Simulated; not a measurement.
# Ru2TbGe2, r2SCAN +U: a self-consistent calculation at fixed positions

Program: an electronic-structure code (development build), plane waves with its own PAW datasets. The cell is strained, with displaced atoms. It was generated, and needn't be a real material.

## Input

Lengths are in Å, energies in eV and positions fractional. Keys for the starting density, mixing and convergence are left out.

```yaml
crystal:
  lattice:
    - [-0.085075, 4.192533, 0.012906]
    - [4.20867, -0.085075, 0.005271]
    - [2.055629, 2.038627, -4.913128]
  atoms:
    - { symbol: Ru, position: [0.757508, 0.261513, 0.478204] }
    - { symbol: Ru, position: [0.24943, 0.81278, 0.485952] }
    - { symbol: Tb, position: [0.062959, 0.070111, 0.990313] }
    - { symbol: Ge, position: [0.371358, 0.399536, 0.275215] }
    - { symbol: Ge, position: [0.655461, 0.626534, 0.728802] }
kpoints:
  mp_grid: { grid: [5, 5, 4], shift: [0.0, 0.0, 0.5] }
magnetization:
  spin_polarized: false
scf:
  occupations: { method: fermi_dirac }
hamiltonian:
  pseudopotentials: { kind: paw }
  xc: r2scan
  hubbard:
    projectors: all-electron-ortho-atomic
    sites: [{ species: Tb, l: f, u_eff: 3.2 }]
basis:
  ecutwfc: 500
```

## Result

- Free energy: -30340.6840 eV per cell, -6068.1368 eV per atom (its zero depends on the PAW datasets)
- Energy extrapolated to zero smearing: -30340.6318 eV per cell
- Valence electrons: 79
- k-points at the start of the run: 50
- Spin: not polarised

Electrons near each atom are the smooth valence density's integral over a sphere (radii in Å: Ru 1.40, Tb 1.40, Ge 1.40). The spheres may overlap, only waves up to 11 Å⁻¹ are summed, and the values aren't ionic charges.

| Atom | Electrons |
|---|---|
| Ru 1 | 15.55 |
| Ru 2 | 15.54 |
| Tb 3 | 16.69 |
| Ge 4 | 13.80 |
| Ge 5 | 13.54 |

Eigenvalues of the Hubbard occupation matrices (for one spin):

- Tb 3 4f: 0.02 0.04 0.05 1.00 1.00 1.00 1.00

Long-wave Fourier components of the smooth valence density, as its integral over the cell times exp(-iG·r), in electrons:

| h k l | d, Å | Re | Im |
|---|---|---|---|
| 0 0 1 | 4.922 | -14.5 | -2.00 |
| 0 1 0 | 3.872 | -0.60 | -5.34 |
| 0 1 1 | 3.864 | -3.45 | -3.44 |
| 1 0 0 | 3.864 | -0.58 | -4.13 |
| 1 0 1 | 3.847 | -2.05 | -3.07 |
| 1 -1 0 | 3.030 | 11.9 | -3.63 |
| 1 1 1 | 2.910 | 8.19 | -8.61 |
| 1 0 -1 | 2.591 | 23.5 | -5.45 |
| 0 1 -1 | 2.591 | 20.1 | -5.04 |
| 0 1 2 | 2.584 | 29.1 | -4.94 |
| 1 -1 -1 | 2.583 | 20.7 | 1.42 |
| 1 -1 1 | 2.578 | 26.1 | 6.30 |
| 1 0 2 | 2.576 | 23.8 | -4.40 |
| 1 1 0 | 2.512 | 21.4 | -11.2 |

This state isn't known to be the ground state.
